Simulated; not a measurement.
# Hf4Ge8, PBE: a self-consistent calculation at fixed positions

Program: an electronic-structure code (development build), plane waves with its own PAW datasets. The cell is strained, with displaced atoms. It was generated, and needn't be a real material.

## Input

Lengths are in Å, energies in eV and positions fractional. Keys for the starting density, mixing and convergence are left out.

```yaml
crystal:
  lattice:
    - [3.861914, 0.026801, 0.059063]
    - [1.819748, -7.621846, -3.813955]
    - [-0.117024, 0.008662, -7.704165]
  atoms:
    - { symbol: Hf, position: [0.095289, 0.783027, 0.491904] }
    - { symbol: Hf, position: [0.100455, 0.787892, 0.971474] }
    - { symbol: Hf, position: [0.864004, 0.23532, 0.028187] }
    - { symbol: Hf, position: [0.880996, 0.215848, 0.50105] }
    - { symbol: Ge, position: [0.744037, 0.498407, 0.12168] }
    - { symbol: Ge, position: [0.743727, 0.489914, 0.628902] }
    - { symbol: Ge, position: [0.23349, 0.498782, 0.374006] }
    - { symbol: Ge, position: [0.247139, 0.50836, 0.859579] }
    - { symbol: Ge, position: [0.459672, 0.119383, 0.301314] }
    - { symbol: Ge, position: [0.445632, 0.1289, 0.799725] }
    - { symbol: Ge, position: [0.553557, 0.875954, 0.195637] }
    - { symbol: Ge, position: [0.573886, 0.880244, 0.689417] }
kpoints:
  mp_grid: { grid: [5, 3, 3], shift: [0.5, 0.5, 0.5] }
magnetization:
  spin_polarized: false
scf:
  occupations: { method: fermi_dirac }
  lower_state_search: "off"
hamiltonian:
  pseudopotentials: { kind: paw }
  xc: pbe
basis:
  ecutwfc: 420
```

## Result

- Free energy: -97250.0955 eV per cell, -8104.1746 eV per atom (its zero depends on the PAW datasets)
- Energy extrapolated to zero smearing: -97250.0368 eV per cell
- Valence electrons: 216
- k-points at the start of the run: 23
- Spin: not polarised

Electrons near each atom are the smooth valence density's integral over a sphere (radii in Å: Hf 1.40, Ge 1.40). The spheres may overlap, only waves up to 11 Å⁻¹ are summed, and the values aren't ionic charges.

| Atom | Electrons |
|---|---|
| Hf 1 | 23.96 |
| Hf 2 | 23.93 |
| Hf 3 | 24.00 |
| Hf 4 | 23.97 |
| Ge 5 | 13.08 |
| Ge 6 | 13.03 |
| Ge 7 | 12.99 |
| Ge 8 | 13.10 |
| Ge 9 | 13.20 |
| Ge 10 | 12.95 |
| Ge 11 | 13.00 |
| Ge 12 | 13.13 |

Long-wave Fourier components of the smooth valence density, as its integral over the cell times exp(-iG·r), in electrons:

| h k l | d, Å | Re | Im |
|---|---|---|---|
| 0 1 0 | 7.639 | 3.16 | -1.18 |
| 0 0 1 | 6.884 | -1.76 | 0.04 |
| 0 1 1 | 6.870 | -8.68 | -1.08 |
| 0 1 -1 | 4.253 | 3.20 | 1.06 |
| 0 2 1 | 4.243 | -2.90 | 5.31 |
| 0 1 2 | 3.851 | -5.68 | 0.72 |
| 0 2 0 | 3.820 | -29.1 | 5.86 |
| 1 0 0 | 3.755 | 19.5 | 7.72 |
| 1 1 0 | 3.730 | 22.8 | 5.91 |
| 1 0 -1 | 3.494 | -6.56 | 1.00 |
| 0 0 2 | 3.442 | 38.3 | 0.15 |
| 0 2 2 | 3.435 | -46.8 | 4.36 |
| 1 1 1 | 3.410 | -3.51 | -2.43 |
| 1 -1 -1 | 3.191 | -6.64 | -7.23 |

This state isn't known to be the ground state.
